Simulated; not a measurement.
# Br2Mo6Se6, r2SCAN: a self-consistent calculation at fixed positions

Program: an electronic-structure code (development build), plane waves with its own PAW datasets. The cell is a known structure type with other elements put in, at an estimated volume. It was generated, and needn't be a real material.

## Input

Lengths are in Å, energies in eV and positions fractional. Keys for the starting density, mixing and convergence are left out.

```yaml
crystal:
  lattice:
    - [6.657219, 0.0, 0.0]
    - [-0.514212, 6.637328, 0.0]
    - [-0.514212, -0.555591, 6.614038]
  atoms:
    - { symbol: Br, position: [0.18894, 0.18894, 0.18894] }
    - { symbol: Br, position: [0.81106, 0.81106, 0.81106] }
    - { symbol: Mo, position: [0.22024, 0.40792, 0.54803] }
    - { symbol: Mo, position: [0.54803, 0.22024, 0.40792] }
    - { symbol: Mo, position: [0.40792, 0.54803, 0.22024] }
    - { symbol: Mo, position: [0.77976, 0.59208, 0.45197] }
    - { symbol: Mo, position: [0.45197, 0.77976, 0.59208] }
    - { symbol: Mo, position: [0.59208, 0.45197, 0.77976] }
    - { symbol: Se, position: [0.37551, 0.13347, 0.7199] }
    - { symbol: Se, position: [0.7199, 0.37551, 0.13347] }
    - { symbol: Se, position: [0.13347, 0.7199, 0.37551] }
    - { symbol: Se, position: [0.62449, 0.86653, 0.2801] }
    - { symbol: Se, position: [0.2801, 0.62449, 0.86653] }
    - { symbol: Se, position: [0.86653, 0.2801, 0.62449] }
kpoints:
  mp_grid: { grid: [3, 3, 3], shift: [0.5, 0.5, 0.5] }
magnetization:
  spin_polarized: false
scf:
  occupations: { method: fermi_dirac }
  lower_state_search: "off"
hamiltonian:
  pseudopotentials: { kind: paw }
  xc: r2scan
basis:
  ecutwfc: 500
```

## Result

- Free energy: -68268.4542 eV per cell, -4876.3182 eV per atom (its zero depends on the PAW datasets)
- Energy extrapolated to zero smearing: -68268.3530 eV per cell
- Valence electrons: 194
- k-points at the start of the run: 6
- Spin: not polarised

Electrons near each atom are the smooth valence density's integral over a sphere (radii in Å: Br 1.40, Mo 1.40, Se 1.40). The spheres may overlap, only waves up to 11 Å⁻¹ are summed, and the values aren't ionic charges.

| Atom | Electrons |
|---|---|
| Br 1 | 6.17 |
| Br 2 | 6.17 |
| Mo 3 | 12.93 |
| Mo 4 | 12.93 |
| Mo 5 | 12.93 |
| Mo 6 | 12.93 |
| Mo 7 | 12.93 |
| Mo 8 | 12.93 |
| Se 9 | 15.39 |
| Se 10 | 15.39 |
| Se 11 | 15.39 |
| Se 12 | 15.39 |
| Se 13 | 15.39 |
| Se 14 | 15.39 |

Long-wave Fourier components of the smooth valence density, as its integral over the cell times exp(-iG·r), in electrons:

| h k l | d, Å | Re | Im |
|---|---|---|---|
| 0 0 1 | 6.614 | -41.5 | 0.00 |
| 0 1 0 | 6.614 | -41.5 | 0.00 |
| 1 0 0 | 6.614 | -41.5 | 0.00 |
| 0 1 -1 | 4.886 | -15.1 | 0.00 |
| 1 0 -1 | 4.886 | -15.1 | 0.00 |
| 1 -1 0 | 4.886 | -15.1 | 0.00 |
| 0 1 1 | 4.493 | 13.0 | 0.00 |
| 1 0 1 | 4.493 | 13.0 | 0.00 |
| 1 1 0 | 4.493 | 13.0 | 0.00 |
| 1 -1 1 | 3.930 | 11.4 | 0.00 |
| 1 1 -1 | 3.930 | 11.4 | 0.00 |
| 1 -1 -1 | 3.930 | 11.4 | 0.00 |
| 1 1 1 | 3.534 | 26.4 | 0.00 |
| 0 0 2 | 3.307 | -23.5 | 0.00 |

This state isn't known to be the ground state.
